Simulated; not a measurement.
# Sc2Cl6Cs2, r2SCAN: a self-consistent calculation at fixed positions

Program: an electronic-structure code (development build), plane waves with its own PAW datasets. The cell is a crystal's, with a point defect. It was generated, and needn't be a real material.

## Input

Lengths are in Å, energies in eV and positions fractional. Keys for the starting density, mixing and convergence are left out.

```yaml
crystal:
  lattice:
    - [7.163586, -0.055334, 0.031378]
    - [-3.629714, 6.712891, -0.067056]
    - [0.025807, -0.048782, 5.944296]
  atoms:
    - { symbol: Sc, position: [0.148891, 0.834245, 0.260779] }
    - { symbol: Cl, position: [0.244375, 0.140198, 0.774092] }
    - { symbol: Cl, position: [0.214019, 0.362381, 0.269156] }
    - { symbol: Cl, position: [0.841277, 0.175335, 0.776264] }
    - { symbol: Cl, position: [0.726103, 0.850205, 0.255072] }
    - { symbol: Cl, position: [0.850383, 0.67512, 0.824313] }
    - { symbol: Cl, position: [0.045637, 0.996337, 0.95029] }
    - { symbol: Sc, position: [0.986598, 0.006941, 0.507976] }
    - { symbol: Cs, position: [0.342486, 0.625693, 0.69232] }
    - { symbol: Cs, position: [0.637909, 0.326838, 0.183119] }
kpoints:
  mp_grid: { grid: [3, 3, 3], shift: [0.0, 0.5, 0.5] }
magnetization:
  spin_polarized: false
scf:
  occupations: { method: fermi_dirac, width: 0.0983 }
  lower_state_search: "off"
hamiltonian:
  pseudopotentials: { kind: paw }
  xc: r2scan
basis:
  ecutwfc: 500
```

## Result

- Free energy: -22158.7554 eV per cell, -2215.8755 eV per atom (its zero depends on the PAW datasets)
- Energy extrapolated to zero smearing: -22158.6811 eV per cell
- Valence electrons: 82
- k-points at the start of the run: 14
- Spin: not polarised

Electrons near each atom are the smooth valence density's integral over a sphere (radii in Å: Sc 1.40, Cl 1.28, Cs 1.40). The spheres may overlap, only waves up to 11 Å⁻¹ are summed, and the values aren't ionic charges.

| Atom | Electrons |
|---|---|
| Sc 1 | 9.56 |
| Cl 2 | 7.04 |
| Cl 3 | 6.25 |
| Cl 4 | 6.28 |
| Cl 5 | 6.33 |
| Cl 6 | 6.34 |
| Cl 7 | 7.14 |
| Sc 8 | 9.99 |
| Cs 9 | 6.70 |
| Cs 10 | 6.70 |

Long-wave Fourier components of the smooth valence density, as the integral over the cell of the density times exp(-iG·r), in electrons:

| h k l | d, Å | Re | Im |
|---|---|---|---|
| 0 1 0 | 6.684 | 15.6 | 2.22 |
| 1 -1 0 | 6.353 | 19.7 | -3.52 |
| 1 0 0 | 6.275 | 20.1 | -4.72 |
| 0 0 1 | 5.944 | -0.40 | -1.69 |
| 0 1 -1 | 4.477 | -7.15 | -2.34 |
| 0 1 1 | 4.407 | 0.41 | -1.93 |
| 1 -1 1 | 4.373 | -8.86 | -5.60 |
| 1 0 1 | 4.315 | -4.40 | 6.51 |
| 1 0 -1 | 4.315 | -0.83 | 1.10 |
| 1 -1 -1 | 4.308 | 2.39 | -10.0 |
| 1 -2 0 | 3.809 | 7.14 | -3.61 |
| 1 1 0 | 3.759 | 16.2 | 3.14 |
| 2 -1 0 | 3.581 | 9.03 | -6.07 |
| 0 2 0 | 3.342 | -1.94 | 2.40 |

This state isn't known to be the ground state.
